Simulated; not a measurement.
# Sb2YbMg2, r2SCAN: a self-consistent calculation at fixed positions

Program: an electronic-structure code (development build), plane waves with its own PAW datasets. The cell matches entry 7222677 of the Crystallography Open Database, at 1.042 times its volume per atom.

## Input

Lengths are in Å, energies in eV and positions fractional. Keys for the starting density, mixing and convergence are left out.

```yaml
crystal:
  lattice:
    - [4.71502744, 0.0, 0.0]
    - [-2.35751372, 4.08333544, 0.0]
    - [0.0, 0.0, 7.64544235]
  atoms:
    - { symbol: Sb, position: [0.6667, 0.3333, 0.24529] }
    - { symbol: Sb, position: [0.3333, 0.6667, 0.75471] }
    - { symbol: Yb, position: [0.0, 0.0, 0.0] }
    - { symbol: Mg, position: [0.6667, 0.3333, 0.6317] }
    - { symbol: Mg, position: [0.3333, 0.6667, 0.3683] }
kpoints:
  mp_grid: { grid: [5, 5, 3], shift: [0.0, 0.0, 0.5] }
magnetization:
  spin_polarized: false
scf:
  occupations: { method: fermi_dirac }
  lower_state_search: standard
hamiltonian:
  pseudopotentials: { kind: paw }
  xc: r2scan
basis:
  ecutwfc: 500
```

## Result

- Free energy: -30661.1220 eV per cell, -6132.2244 eV per atom (its zero depends on the PAW datasets)
- Energy extrapolated to zero smearing: -30661.0887 eV per cell
- Valence electrons: 74
- k-points at the start of the run: 24
- Spin: not polarised

Electrons near each atom are the smooth valence density's integral over a sphere (radii in Å: Sb 1.40, Yb 1.40, Mg 1.40). The spheres may overlap, only waves up to 11 Å⁻¹ are summed, and the values aren't ionic charges.

| Atom | Electrons |
|---|---|
| Sb 1 | 13.27 |
| Sb 2 | 13.27 |
| Yb 3 | 21.95 |
| Mg 4 | 8.83 |
| Mg 5 | 8.83 |

Long-wave Fourier components of the smooth valence density, as its integral over the cell times exp(-iG·r), in electrons:

| h k l | d, Å | Re | Im |
|---|---|---|---|
| 0 0 1 | 7.645 | 10.5 | 0.00 |
| 1 -1 0 | 4.083 | -0.04 | 0.00 |
| 0 0 2 | 3.823 | -4.10 | 0.00 |
| 0 1 1 | 3.602 | 14.8 | 0.00 |
| 0 1 -1 | 3.602 | 31.0 | 0.00 |
| 1 0 1 | 3.602 | 31.0 | 0.00 |
| 1 0 -1 | 3.602 | 14.8 | 0.00 |
| 1 -1 1 | 3.602 | 14.8 | 0.00 |
| 1 -1 -1 | 3.602 | 31.0 | 0.00 |
| 0 1 2 | 2.791 | 12.1 | 0.00 |
| 0 1 -2 | 2.791 | 37.3 | 0.00 |
| 1 0 2 | 2.791 | 37.3 | 0.00 |
| 1 0 -2 | 2.791 | 12.1 | 0.00 |
| 1 -1 2 | 2.791 | 12.1 | 0.00 |

This state isn't known to be the ground state.
